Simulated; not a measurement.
# F5ErCdSn, PBE: a self-consistent calculation at fixed positions

Program: an electronic-structure code (development build), plane waves with its own PAW datasets. The cell is a crystal's, with a point defect. It was generated, and needn't be a real material.

## Input

Lengths are in Å, energies in eV and positions fractional. Keys for the starting density, mixing and convergence are left out.

```yaml
crystal:
  lattice:
    - [5.72622, -0.0261, -0.012795]
    - [-2.885713, 4.96313, 0.016201]
    - [0.003576, -3.289882, 5.151511]
  atoms:
    - { symbol: F, position: [0.460121, 0.215609, 0.290991] }
    - { symbol: Er, position: [0.001134, 0.468565, 0.290728] }
    - { symbol: F, position: [0.826337, 0.840706, 0.306446] }
    - { symbol: F, position: [0.593844, 0.813338, 0.748982] }
    - { symbol: F, position: [0.976976, 0.553478, 0.726347] }
    - { symbol: F, position: [0.207606, 0.164643, 0.733436] }
    - { symbol: Cd, position: [0.51923, 0.000277, 0.562413] }
    - { symbol: Sn, position: [0.041165, 0.003087, 0.987266] }
kpoints:
  mp_grid: { grid: [4, 4, 4], shift: [0.5, 0.0, 0.0] }
magnetization:
  spin_polarized: false
scf:
  occupations: { method: fermi_dirac }
  lower_state_search: "off"
hamiltonian:
  pseudopotentials: { kind: paw }
  xc: pbe
basis:
  ecutwfc: 420
```

## Result

- Free energy: -30407.3314 eV per cell, -3800.9164 eV per atom (its zero depends on the PAW datasets)
- Energy extrapolated to zero smearing: -30407.0267 eV per cell
- Valence electrons: 91
- k-points at the start of the run: 32
- Spin: not polarised

Electrons near each atom are the smooth valence density's integral over a sphere (radii in Å: F 0.96, Er 1.40, Cd 1.40, Sn 1.40). The spheres may overlap, only waves up to 11 Å⁻¹ are summed, and the values aren't ionic charges.

| Atom | Electrons |
|---|---|
| F 1 | 6.63 |
| Er 2 | 20.05 |
| F 3 | 6.62 |
| F 4 | 6.67 |
| F 5 | 6.67 |
| F 6 | 6.65 |
| Cd 7 | 18.73 |
| Sn 8 | 12.21 |

Long-wave Fourier components of the smooth valence density, as its integral over the cell times exp(-iG·r), in electrons:

| h k l | d, Å | Re | Im |
|---|---|---|---|
| 0 0 1 | 5.158 | -15.1 | -3.62 |
| 1 -1 0 | 4.745 | -15.1 | -0.92 |
| 0 1 -1 | 4.709 | 5.62 | -18.8 |
| 1 0 0 | 4.701 | 11.1 | 1.41 |
| 0 1 0 | 4.177 | 13.7 | -2.00 |
| 1 -1 1 | 4.174 | 22.3 | 3.77 |
| 1 0 -1 | 4.165 | 14.7 | 11.0 |
| 1 -1 -1 | 3.063 | 26.3 | -7.81 |
| 1 0 1 | 3.042 | 20.4 | -18.2 |
| 0 1 -2 | 3.042 | 26.7 | 13.4 |
| 1 -2 1 | 2.870 | -6.69 | -13.3 |
| 2 -1 0 | 2.863 | -1.83 | -5.65 |
| 1 1 -1 | 2.848 | 13.9 | -6.11 |
| 0 1 1 | 2.629 | -6.94 | 14.3 |

This state isn't known to be the ground state.
